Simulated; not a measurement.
# Sb2S2Cl12, r2SCAN: a self-consistent calculation at fixed positions

Program: an electronic-structure code (development build), plane waves with its own PAW datasets. The cell is a known structure type with other elements put in, then strained and with its atoms displaced. It was generated, and needn't be a real material.

## Input

Lengths are in Å, energies in eV and positions fractional. Keys for the starting density, mixing and convergence are left out.

```yaml
crystal:
  lattice:
    - [-0.013402, 5.956299, 0.107946]
    - [5.942745, -2.990926, 0.01063]
    - [2.334776, -0.207746, -11.336904]
  atoms:
    - { symbol: Sb, position: [0.527766, 0.534239, 0.501733] }
    - { symbol: Sb, position: [0.016138, 0.511144, 0.005435] }
    - { symbol: S, position: [0.388231, 0.990994, 0.245675] }
    - { symbol: S, position: [0.618079, 0.040714, 0.758259] }
    - { symbol: Cl, position: [0.316044, 0.447327, 0.324878] }
    - { symbol: Cl, position: [0.842307, 0.549106, 0.159179] }
    - { symbol: Cl, position: [0.711232, 0.569684, 0.665034] }
    - { symbol: Cl, position: [0.124556, 0.432074, 0.847332] }
    - { symbol: Cl, position: [0.285613, 0.715171, 0.536094] }
    - { symbol: Cl, position: [0.605189, 0.298795, 0.967431] }
    - { symbol: Cl, position: [0.690706, 0.284478, 0.456512] }
    - { symbol: Cl, position: [0.416405, 0.692837, 0.054612] }
    - { symbol: Cl, position: [0.211556, 0.149501, 0.618526] }
    - { symbol: Cl, position: [0.007824, 0.843903, 0.886666] }
    - { symbol: Cl, position: [0.805534, 0.842606, 0.381156] }
    - { symbol: Cl, position: [0.951253, 0.137432, 0.119095] }
kpoints:
  mp_grid: { grid: [4, 3, 2], shift: [0.0, 0.0, 0.5] }
magnetization:
  spin_polarized: false
scf:
  occupations: { method: cold, width: 0.0362 }
  lower_state_search: "off"
hamiltonian:
  pseudopotentials: { kind: paw }
  xc: r2scan
basis:
  ecutwfc: 500
```

## Result

- Free energy: -27812.9777 eV per cell, -1738.3111 eV per atom (its zero depends on the PAW datasets)
- Energy extrapolated to zero smearing: -27812.9777 eV per cell
- Valence electrons: 126
- k-points at the start of the run: 12
- Spin: not polarised

Electrons near each atom are the smooth valence density's integral over a sphere (radii in Å: Sb 1.40, S 1.32, Cl 1.28). The spheres may overlap, only waves up to 11 Å⁻¹ are summed, and the values aren't ionic charges.

| Atom | Electrons |
|---|---|
| Sb 1 | 13.47 |
| Sb 2 | 13.63 |
| S 3 | 4.61 |
| S 4 | 4.62 |
| Cl 5 | 6.18 |
| Cl 6 | 6.31 |
| Cl 7 | 6.35 |
| Cl 8 | 6.32 |
| Cl 9 | 6.21 |
| Cl 10 | 6.25 |
| Cl 11 | 6.18 |
| Cl 12 | 6.27 |
| Cl 13 | 6.10 |
| Cl 14 | 6.19 |
| Cl 15 | 6.29 |
| Cl 16 | 6.17 |

Long-wave Fourier components of the smooth valence density, as its integral over the cell times exp(-iG·r), in electrons:

| h k l | d, Å | Re | Im |
|---|---|---|---|
| 0 0 1 | 11.356 | 1.46 | -2.07 |
| 0 1 0 | 5.827 | -29.6 | 2.95 |
| 0 0 2 | 5.678 | 26.9 | -1.97 |
| 0 1 1 | 5.640 | -0.07 | -1.72 |
| 1 0 0 | 5.308 | -1.46 | 3.63 |
| 1 -1 0 | 5.296 | -0.62 | -1.04 |
| 1 -1 -1 | 5.034 | -30.7 | 2.04 |
| 1 0 1 | 4.913 | 29.8 | 0.43 |
| 0 1 -1 | 4.824 | -2.80 | -3.37 |
| 1 0 -1 | 4.710 | 26.2 | -2.76 |
| 1 -1 1 | 4.595 | -21.3 | 1.43 |
| 0 1 2 | 4.521 | -24.7 | 4.78 |
| 1 -1 -2 | 4.125 | -2.16 | -0.24 |
| 1 0 2 | 3.988 | -3.19 | 1.97 |

This state isn't known to be the ground state.
